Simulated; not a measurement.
# Ho2Ta2O6, PBE: a self-consistent calculation at fixed positions

Program: an electronic-structure code (development build), plane waves with its own PAW datasets. The cell is a known structure type with other elements put in, then strained and with its atoms displaced. It was generated, and needn't be a real material.

## Input

Lengths are in Å, energies in eV and positions fractional. Keys for the starting density, mixing and convergence are left out.

```yaml
crystal:
  lattice:
    - [2.805321, 4.869945, 0.011993]
    - [-2.74677, 4.836141, -0.047278]
    - [0.033318, -3.253521, 5.130057]
  atoms:
    - { symbol: Ho, position: [0.242778, 0.301396, 0.802837] }
    - { symbol: Ho, position: [0.749638, 0.78169, 0.329565] }
    - { symbol: Ta, position: [0.974608, 0.050073, 0.011045] }
    - { symbol: Ta, position: [0.504323, 0.516862, 0.497367] }
    - { symbol: O, position: [0.103553, 0.374434, 0.217189] }
    - { symbol: O, position: [0.741974, 0.11733, 0.204112] }
    - { symbol: O, position: [0.38403, 0.723212, 0.234535] }
    - { symbol: O, position: [0.22693, 0.891365, 0.737972] }
    - { symbol: O, position: [0.881123, 0.630489, 0.736112] }
    - { symbol: O, position: [0.64502, 0.208892, 0.699614] }
kpoints:
  mp_grid: { grid: [4, 4, 4], shift: [0.5, 0.5, 0.5] }
magnetization:
  spin_polarized: false
scf:
  occupations: { method: fermi_dirac }
  lower_state_search: "off"
hamiltonian:
  pseudopotentials: { kind: paw }
  xc: pbe
basis:
  ecutwfc: 420
```

## Result

- Free energy: -45913.3047 eV per cell, -4591.3305 eV per atom (its zero depends on the PAW datasets)
- Energy extrapolated to zero smearing: -45912.6873 eV per cell
- Valence electrons: 104
- k-points at the start of the run: 32
- Spin: not polarised

Electrons near each atom are the smooth valence density's integral over a sphere (radii in Å: Ho 1.40, Ta 1.40, O 0.95). The spheres may overlap, only waves up to 11 Å⁻¹ are summed, and the values aren't ionic charges.

| Atom | Electrons |
|---|---|
| Ho 1 | 19.36 |
| Ho 2 | 19.32 |
| Ta 3 | 11.49 |
| Ta 4 | 11.14 |
| O 5 | 5.75 |
| O 6 | 5.73 |
| O 7 | 5.74 |
| O 8 | 5.68 |
| O 9 | 5.77 |
| O 10 | 5.70 |

Long-wave Fourier components of the smooth valence density, as its integral over the cell times exp(-iG·r), in electrons:

| h k l | d, Å | Re | Im |
|---|---|---|---|
| 0 0 1 | 5.117 | -2.15 | 0.48 |
| 1 0 0 | 4.639 | 1.98 | 2.91 |
| 1 1 -1 | 4.637 | 4.54 | 1.51 |
| 0 1 0 | 4.547 | -1.28 | -1.28 |
| 0 1 -1 | 4.106 | -10.8 | -11.0 |
| 1 1 0 | 4.088 | -10.4 | 6.18 |
| 1 0 -1 | 4.070 | -7.51 | -14.5 |
| 1 0 1 | 3.030 | 36.0 | -9.23 |
| 1 1 -2 | 3.021 | 29.6 | 16.0 |
| 0 1 1 | 2.965 | 29.8 | -18.1 |
| 2 1 -1 | 2.810 | 26.3 | 4.84 |
| 1 2 -1 | 2.780 | 23.7 | -5.94 |
| 1 -1 0 | 2.775 | 23.8 | 11.6 |
| 0 1 -2 | 2.611 | 7.60 | 2.51 |

This state isn't known to be the ground state.
